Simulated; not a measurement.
# HgNa, HSE06: a self-consistent calculation at fixed positions

Program: an electronic-structure code (development build), plane waves with its own PAW datasets. The cell is a known structure type with other elements put in, then strained and with its atoms displaced. It was generated, and needn't be a real material.

## Input

Lengths are in Å, energies in eV and positions fractional. Keys for the starting density, mixing and convergence are left out.

```yaml
crystal:
  lattice:
    - [3.627044, -0.073221, -0.072423]
    - [-0.073221, 3.600098, -0.080019]
    - [-0.072423, -0.080019, 3.816287]
  atoms:
    - { symbol: Hg, position: [0.023741, 0.020494, 0.005412] }
    - { symbol: Na, position: [0.48584, 0.558477, 0.51042] }
kpoints:
  mp_grid: { grid: [4, 4, 3], shift: [0, 0, 0] }
magnetization:
  spin_polarized: false
scf:
  occupations: { method: methfessel_paxton, width: 0.1315 }
hamiltonian:
  pseudopotentials: { kind: paw }
  xc: hse06
basis:
  ecutwfc: 420
```

## Result

The hybrid ran on the mesh above. Its free energy and density were then corrected to a 5×5×5 mesh, by adding the change that a PBE run showed between the two meshes.

- Free energy: -15303.6611 eV per cell, -7651.8306 eV per atom (its zero depends on the PAW datasets)
- Valence electrons: 29
- k-points at the start of the run: 26
- Spin: not polarised

Electrons near each atom are the smooth valence density's integral over a sphere (radii in Å: Hg 1.40, Na 1.40). The spheres may overlap, only waves up to 11 Å⁻¹ are summed, and the values aren't ionic charges.

| Atom | Electrons |
|---|---|
| Hg 1 | 18.55 |
| Na 2 | 8.31 |

Long-wave Fourier components of the smooth valence density, as its integral over the cell times exp(-iG·r), in electrons:

| h k l | d, Å | Re | Im |
|---|---|---|---|
| 0 0 1 | 3.811 | 7.56 | -0.03 |
| 1 0 0 | 3.623 | 7.08 | -2.77 |
| 0 1 0 | 3.595 | 7.52 | 0.73 |
| 1 0 -1 | 2.680 | 17.4 | -0.33 |
| 0 1 -1 | 2.675 | 17.2 | -2.94 |
| 1 -1 0 | 2.607 | 16.5 | 2.52 |
| 1 0 1 | 2.575 | 16.8 | -1.82 |
| 0 1 1 | 2.559 | 16.2 | -4.33 |
| 1 1 0 | 2.500 | 16.0 | -4.55 |
| 1 -1 1 | 2.155 | 3.46 | -2.62 |
| 1 1 -1 | 2.149 | 2.90 | -0.90 |
| 1 -1 -1 | 2.148 | 3.78 | -2.69 |
| 1 1 1 | 2.037 | 2.51 | -0.63 |
| 0 0 2 | 1.906 | 12.3 | -1.16 |

This state isn't known to be the ground state.
